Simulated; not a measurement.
# BeRh, r2SCAN: a self-consistent calculation at fixed positions

Program: an electronic-structure code (development build), plane waves with its own PAW datasets. The cell is a known structure type with other elements put in, at an estimated volume. It was generated, and needn't be a real material.

## Input

Lengths are in Å, energies in eV and positions fractional. Keys for the starting density, mixing and convergence are left out.

```yaml
crystal:
  lattice:
    - [2.79821688, 0.0, 0.0]
    - [0.0, 2.79821688, 0.0]
    - [0.0, 0.0, 2.79821688]
  atoms:
    - { symbol: Be, position: [0.0, 0.0, 0.0] }
    - { symbol: Rh, position: [0.5, 0.5, 0.5] }
kpoints:
  mp_grid: { grid: [6, 6, 6], shift: [0.5, 0.5, 0.5] }
magnetization:
  spin_polarized: false
scf:
  occupations: { method: cold, width: 0.0426 }
  lower_state_search: "off"
hamiltonian:
  pseudopotentials: { kind: paw }
  xc: r2scan
basis:
  ecutwfc: 500
```

## Result

- Free energy: -6509.8470 eV per cell, -3254.9235 eV per atom (its zero depends on the PAW datasets)
- Energy extrapolated to zero smearing: -6509.8467 eV per cell
- Valence electrons: 19
- k-points at the start of the run: 10
- Spin: not polarised

Electrons near each atom are the smooth valence density's integral over a sphere (radii in Å: Be 1.31, Rh 1.40). The spheres may overlap, only waves up to 11 Å⁻¹ are summed, and the values aren't ionic charges.

| Atom | Electrons |
|---|---|
| Be 1 | 2.32 |
| Rh 2 | 16.50 |

Long-wave Fourier components of the smooth valence density, as the integral over the cell of the density times exp(-iG·r), in electrons:

| h k l | d, Å | Re | Im |
|---|---|---|---|
| 0 0 1 | 2.798 | -9.59 | 0.00 |
| 0 1 0 | 2.798 | -9.59 | 0.00 |
| 1 0 0 | 2.798 | -9.59 | 0.00 |
| 0 1 1 | 1.979 | 6.55 | 0.00 |
| 0 1 -1 | 1.979 | 6.55 | 0.00 |
| 1 0 1 | 1.979 | 6.55 | 0.00 |
| 1 0 -1 | 1.979 | 6.55 | 0.00 |
| 1 1 0 | 1.979 | 6.55 | 0.00 |
| 1 -1 0 | 1.979 | 6.55 | 0.00 |
| 1 1 1 | 1.616 | -4.60 | 0.00 |
| 1 1 -1 | 1.616 | -4.60 | 0.00 |
| 1 -1 1 | 1.616 | -4.60 | 0.00 |
| 1 -1 -1 | 1.616 | -4.60 | 0.00 |
| 0 0 2 | 1.399 | 3.02 | 0.00 |

This state isn't known to be the ground state.
